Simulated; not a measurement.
# Te2Li2Tm2, PBE +U: a self-consistent calculation at fixed positions

Program: an electronic-structure code (development build), plane waves with its own PAW datasets. The cell is a known structure type with other elements put in, at an estimated volume. It was generated, and needn't be a real material.

## Input

Lengths are in Å, energies in eV and positions fractional. Keys for the starting density, mixing and convergence are left out.

```yaml
crystal:
  lattice:
    - [4.63009812, 0.0, 0.0]
    - [0.0, 4.63009812, 0.0]
    - [0.0, 0.0, 7.38385426]
  atoms:
    - { symbol: Te, position: [0.25, 0.25, 0.2056] }
    - { symbol: Te, position: [0.75, 0.75, 0.7944] }
    - { symbol: Li, position: [0.75, 0.25, 0.0] }
    - { symbol: Li, position: [0.25, 0.75, 0.0] }
    - { symbol: Tm, position: [0.25, 0.25, 0.67] }
    - { symbol: Tm, position: [0.75, 0.75, 0.33] }
kpoints:
  mp_grid: { grid: [4, 4, 3], shift: [0.0, 0.0, 0.5] }
magnetization:
  spin_polarized: true
scf:
  occupations: { method: fermi_dirac }
hamiltonian:
  pseudopotentials: { kind: paw }
  xc: pbe
  hubbard:
    projectors: all-electron-ortho-atomic
    sites: [{ species: Tm, l: f, u_eff: 3.96 }]
basis:
  ecutwfc: 420
```

## Result

- Free energy: -40196.8574 eV per cell, -6699.4762 eV per atom (its zero depends on the PAW datasets)
- Energy extrapolated to zero smearing: -40196.7972 eV per cell
- Valence electrons: 84
- k-points at the start of the run: 12
- Spin: collinear
- Total spin moment of the cell: about 3.1 μB

Electrons near each atom are the smooth valence density's integral over a sphere (radii in Å: Te 1.40, Li 1.40, Tm 1.40). The spheres may overlap, only waves up to 11 Å⁻¹ are summed, and the values aren't ionic charges. The spin moments are the program's own, from other spheres that don't overlap.

| Atom | Electrons | Spin moment, μB |
|---|---|---|
| Te 1 | 14.14 | 0.00 |
| Te 2 | 14.14 | 0.00 |
| Li 3 | 2.80 | 0.03 |
| Li 4 | 2.80 | 0.03 |
| Tm 5 | 20.85 | 1.16 |
| Tm 6 | 20.85 | 1.16 |

Long-wave Fourier components of the smooth valence density, as its integral over the cell times exp(-iG·r), in electrons:

| h k l | d, Å | Re | Im |
|---|---|---|---|
| 0 0 1 | 7.384 | -7.16 | 0.00 |
| 0 1 1 | 3.923 | 9.47 | 0.00 |
| 0 1 -1 | 3.923 | -9.47 | 0.00 |
| 1 0 1 | 3.923 | 9.47 | 0.00 |
| 1 0 -1 | 3.923 | -9.47 | 0.00 |
| 0 0 2 | 3.692 | -33.3 | 0.00 |
| 1 1 0 | 3.274 | -49.5 | 0.00 |
| 1 -1 0 | 3.274 | 49.5 | 0.00 |
| 1 1 1 | 2.993 | 13.7 | 0.00 |
| 1 1 -1 | 2.993 | 13.7 | 0.00 |
| 1 -1 1 | 2.993 | -13.7 | 0.00 |
| 1 -1 -1 | 2.993 | -13.7 | 0.00 |
| 0 1 2 | 2.887 | -35.8 | 0.00 |
| 0 1 -2 | 2.887 | 35.8 | 0.00 |

This state isn't known to be the ground state. An open f shell has many self-consistent states, and a run often ends in a higher one.
